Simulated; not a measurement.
# S4GeHgCu2, PBE: a self-consistent calculation at fixed positions

Program: an electronic-structure code (development build), plane waves with its own PAW datasets. The cell is disordered. It was generated, and needn't be a real material.

## Input

Lengths are in Å, energies in eV and positions fractional. Keys for the starting density, mixing and convergence are left out.

```yaml
crystal:
  lattice:
    - [4.91525, -0.165023, 0.665169]
    - [0.786953, 5.993369, 0.580281]
    - [0.033491, 0.624291, 5.41899]
  atoms:
    - { symbol: S, position: [0.891651, 0.309584, 0.426179] }
    - { symbol: S, position: [0.051944, 0.704517, 0.314258] }
    - { symbol: S, position: [0.862822, 0.089372, 0.08148] }
    - { symbol: S, position: [0.378466, 0.401098, 0.542176] }
    - { symbol: Ge, position: [0.846544, 0.896629, 0.694205] }
    - { symbol: Hg, position: [0.581866, 0.687262, 0.131323] }
    - { symbol: Cu, position: [0.320454, 0.313046, 0.047752] }
    - { symbol: Cu, position: [0.365064, 0.96768, 0.491074] }
kpoints:
  mp_grid: { grid: [4, 3, 4], shift: [0.0, 0.0, 0.0] }
magnetization:
  spin_polarized: false
scf:
  occupations: { method: fermi_dirac }
  lower_state_search: "off"
hamiltonian:
  pseudopotentials: { kind: paw }
  xc: pbe
basis:
  ecutwfc: 420
```

## Result

- Free energy: -34962.2754 eV per cell, -4370.2844 eV per atom (its zero depends on the PAW datasets)
- Energy extrapolated to zero smearing: -34962.2105 eV per cell
- Valence electrons: 96
- k-points at the start of the run: 26
- Spin: not polarised

Electrons near each atom are the smooth valence density's integral over a sphere (radii in Å: S 1.32, Ge 1.40, Hg 1.40, Cu 1.40). The spheres may overlap, only waves up to 11 Å⁻¹ are summed, and the values aren't ionic charges.

| Atom | Electrons |
|---|---|
| S 1 | 5.15 |
| S 2 | 5.21 |
| S 3 | 5.12 |
| S 4 | 5.12 |
| Ge 5 | 12.69 |
| Hg 6 | 18.60 |
| Cu 7 | 18.05 |
| Cu 8 | 18.17 |

Long-wave Fourier components of the smooth valence density, as its integral over the cell times exp(-iG·r), in electrons:

| h k l | d, Å | Re | Im |
|---|---|---|---|
| 0 1 0 | 5.919 | 10.7 | 5.71 |
| 0 0 1 | 5.299 | 0.32 | -14.3 |
| 1 0 0 | 4.900 | -19.0 | -8.58 |
| 0 1 1 | 4.402 | -20.3 | 4.95 |
| 1 1 0 | 3.938 | -15.5 | -1.14 |
| 1 0 1 | 3.826 | -12.1 | 14.9 |
| 1 -1 0 | 3.630 | 23.5 | 4.66 |
| 0 1 -1 | 3.610 | -21.9 | -20.5 |
| 1 1 1 | 3.567 | -18.1 | 13.0 |
| 1 0 -1 | 3.406 | 0.39 | -8.72 |
| 1 -1 -1 | 3.045 | 27.8 | 13.4 |
| 0 2 0 | 2.959 | -5.09 | 16.9 |
| 1 -1 1 | 2.947 | 31.0 | 14.2 |
| 1 1 -1 | 2.868 | 12.1 | 8.07 |

This state isn't known to be the ground state.
